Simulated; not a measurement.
# Gd2, PBE: a self-consistent calculation at fixed positions

Program: an electronic-structure code (development build), plane waves with its own PAW datasets. The cell matches entry 9008498 of the Crystallography Open Database, at 1.016 times its volume per atom.

## Input

Lengths are in Å, energies in eV and positions fractional. Keys for the starting density, mixing and convergence are left out.

```yaml
crystal:
  lattice:
    - [3.64762888, 0.0, 0.0]
    - [-1.82381444, 3.15894311, 0.0]
    - [0.0, 0.0, 5.82575283]
  atoms:
    - { symbol: Gd, position: [0.33333, 0.66667, 0.25], spin: 7.0 }
    - { symbol: Gd, position: [0.66666, 0.33333, 0.75], spin: -7.0 }
kpoints:
  mp_grid: { grid: [6, 6, 3], shift: [0.0, 0.0, 0.5] }
magnetization:
  spin_polarized: true
scf:
  occupations: { method: fermi_dirac, width: 0.0163 }
hamiltonian:
  pseudopotentials: { kind: paw }
  xc: pbe
basis:
  ecutwfc: 420
```

## Result

- Free energy: -18664.4476 eV per cell, -9332.2238 eV per atom (its zero depends on the PAW datasets)
- Energy extrapolated to zero smearing: -18664.4447 eV per cell
- Valence electrons: 36
- k-points at the start of the run: 14
- Spin: collinear
- Total spin moment of the cell: about 0.2 μB

Electrons near each atom are the smooth valence density's integral over a sphere (radii in Å: Gd 1.40). The spheres may overlap, only waves up to 11 Å⁻¹ are summed, and the values aren't ionic charges. The spin moments are the program's own, from other spheres that don't overlap.

| Atom | Electrons | Spin moment, μB |
|---|---|---|
| Gd 1 | 15.72 | 7.33 |
| Gd 2 | 15.72 | -7.20 |

Long-wave Fourier components of the smooth valence density, as its integral over the cell times exp(-iG·r), in electrons:

| h k l | d, Å | Re | Im |
|---|---|---|---|
| 0 1 0 | 3.159 | -10.8 | 0.00 |
| 1 0 0 | 3.159 | -10.8 | 0.00 |
| 1 -1 0 | 3.159 | -10.8 | 0.00 |
| 0 0 2 | 2.913 | -20.1 | 0.00 |
| 0 1 1 | 2.777 | 16.7 | 0.00 |
| 0 1 -1 | 2.777 | -16.7 | 0.00 |
| 1 0 1 | 2.777 | -16.7 | 0.00 |
| 1 0 -1 | 2.777 | 16.7 | 0.00 |
| 1 -1 1 | 2.777 | 16.7 | 0.00 |
| 1 -1 -1 | 2.777 | -16.7 | 0.00 |
| 0 1 2 | 2.141 | 7.30 | 0.01 |
| 0 1 -2 | 2.141 | 7.30 | 0.01 |
| 1 0 2 | 2.141 | 7.30 | -0.01 |
| 1 0 -2 | 2.141 | 7.30 | -0.01 |

This state isn't known to be the ground state.
